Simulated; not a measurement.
# PdH, a composed functional: a self-consistent calculation at fixed positions

Program: an electronic-structure code (development build), plane waves with its own PAW datasets. The cell matches entry 9008697 of the Crystallography Open Database, at 0.982 times its volume per atom.

## Input

Lengths are in Å, energies in eV and positions fractional. Keys for the starting density, mixing and convergence are left out.

```yaml
crystal:
  lattice:
    - [0.0, 1.997946, 1.997946]
    - [1.997946, 0.0, 1.997946]
    - [1.997946, 1.997946, 0.0]
  atoms:
    - { symbol: Pd, position: [0.0, 0.0, 0.0] }
    - { symbol: H, position: [0.5, 0.5, 0.5] }
kpoints:
  mp_grid: { grid: [8, 8, 8], shift: [0.0, 0.0, 0.0] }
magnetization:
  spin_polarized: false
scf:
  occupations: { method: fermi_dirac }
  lower_state_search: "off"
hamiltonian:
  pseudopotentials: { kind: paw }
  xc: { exchange: r2scan, correlation: pbe }
basis:
  ecutwfc: 500
```

## Result

- Free energy: -7001.4791 eV per cell, -3500.7396 eV per atom (its zero depends on the PAW datasets)
- Energy extrapolated to zero smearing: -7001.4706 eV per cell
- Valence electrons: 19
- k-points at the start of the run: 29
- Spin: not polarised

Electrons near each atom are the smooth valence density's integral over a sphere (radii in Å: Pd 1.40, H 0.66). The spheres may overlap, only waves up to 11 Å⁻¹ are summed, and the values aren't ionic charges.

| Atom | Electrons |
|---|---|
| Pd 1 | 17.60 |
| H 2 | 0.65 |

Long-wave Fourier components of the smooth valence density, as its integral over the cell times exp(-iG·r), in electrons:

| h k l | d, Å | Re | Im |
|---|---|---|---|
| 0 1 0 | 2.307 | 8.55 | 0.00 |
| 1 0 0 | 2.307 | 8.55 | 0.00 |
| 1 1 1 | 2.307 | 8.55 | 0.00 |
| 0 0 1 | 2.307 | 8.55 | 0.00 |
| 1 1 0 | 1.998 | 7.82 | 0.00 |
| 0 1 1 | 1.998 | 7.82 | 0.00 |
| 1 0 1 | 1.998 | 7.82 | 0.00 |
| 0 1 -1 | 1.413 | 3.79 | 0.00 |
| 1 0 -1 | 1.413 | 3.79 | 0.00 |
| 1 2 1 | 1.413 | 3.79 | 0.00 |
| 1 -1 0 | 1.413 | 3.79 | 0.00 |
| 2 1 1 | 1.413 | 3.79 | 0.00 |
| 1 1 2 | 1.413 | 3.79 | 0.00 |
| 0 2 1 | 1.205 | 1.94 | 0.00 |

This state isn't known to be the ground state.
